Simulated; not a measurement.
# TbP, r2SCAN: a self-consistent calculation at fixed positions

Program: an electronic-structure code (development build), plane waves with its own PAW datasets. The cell is a known structure type with other elements put in, at an estimated volume. It was generated, and needn't be a real material.

## Input

Lengths are in Å, energies in eV and positions fractional. Keys for the starting density, mixing and convergence are left out.

```yaml
crystal:
  lattice:
    - [0.0, 3.017496, 3.017496]
    - [3.017496, 0.0, 3.017496]
    - [3.017496, 3.017496, 0.0]
  atoms:
    - { symbol: Tb, position: [0.0, 0.0, 0.0] }
    - { symbol: P, position: [0.25, 0.25, 0.25] }
kpoints:
  mp_grid: { grid: [5, 5, 5], shift: [0.0, 0.0, 0.0] }
magnetization:
  spin_polarized: false
scf:
  occupations: { method: fermi_dirac }
  lower_state_search: standard
hamiltonian:
  pseudopotentials: { kind: paw }
  xc: r2scan
basis:
  ecutwfc: 500
```

## Result

- Free energy: -10712.5249 eV per cell, -5356.2624 eV per atom (its zero depends on the PAW datasets)
- Energy extrapolated to zero smearing: -10712.5180 eV per cell
- Valence electrons: 24
- k-points at the start of the run: 63 (the crystal's symmetry wasn't imposed)
- Spin: not polarised

Electrons near each atom are the smooth valence density's integral over a sphere (radii in Å: Tb 1.40, P 1.39). The spheres may overlap, only waves up to 11 Å⁻¹ are summed, and the values aren't ionic charges.

| Atom | Electrons |
|---|---|
| Tb 1 | 16.90 |
| P 2 | 4.80 |

Long-wave Fourier components of the smooth valence density, as its integral over the cell times exp(-iG·r), in electrons:

| h k l | d, Å | Re | Im |
|---|---|---|---|
| 0 0 1 | 3.484 | 12.8 | -2.56 |
| 0 1 0 | 3.484 | 12.8 | -2.56 |
| 1 0 0 | 3.484 | 12.8 | -2.56 |
| 1 1 1 | 3.484 | 12.8 | 2.56 |
| 0 1 1 | 3.018 | 9.76 | 0.00 |
| 1 0 1 | 3.018 | 9.76 | 0.00 |
| 1 1 0 | 3.018 | 9.76 | 0.00 |
| 1 2 1 | 2.134 | 8.82 | 0.00 |
| 2 1 1 | 2.134 | 8.82 | 0.00 |
| 0 1 -1 | 2.134 | 8.82 | 0.00 |
| 1 0 -1 | 2.134 | 8.82 | 0.00 |
| 1 1 2 | 2.134 | 8.82 | 0.00 |
| 1 -1 0 | 2.134 | 8.82 | 0.00 |
| 0 1 2 | 1.820 | 6.64 | 0.02 |

This state isn't known to be the ground state.
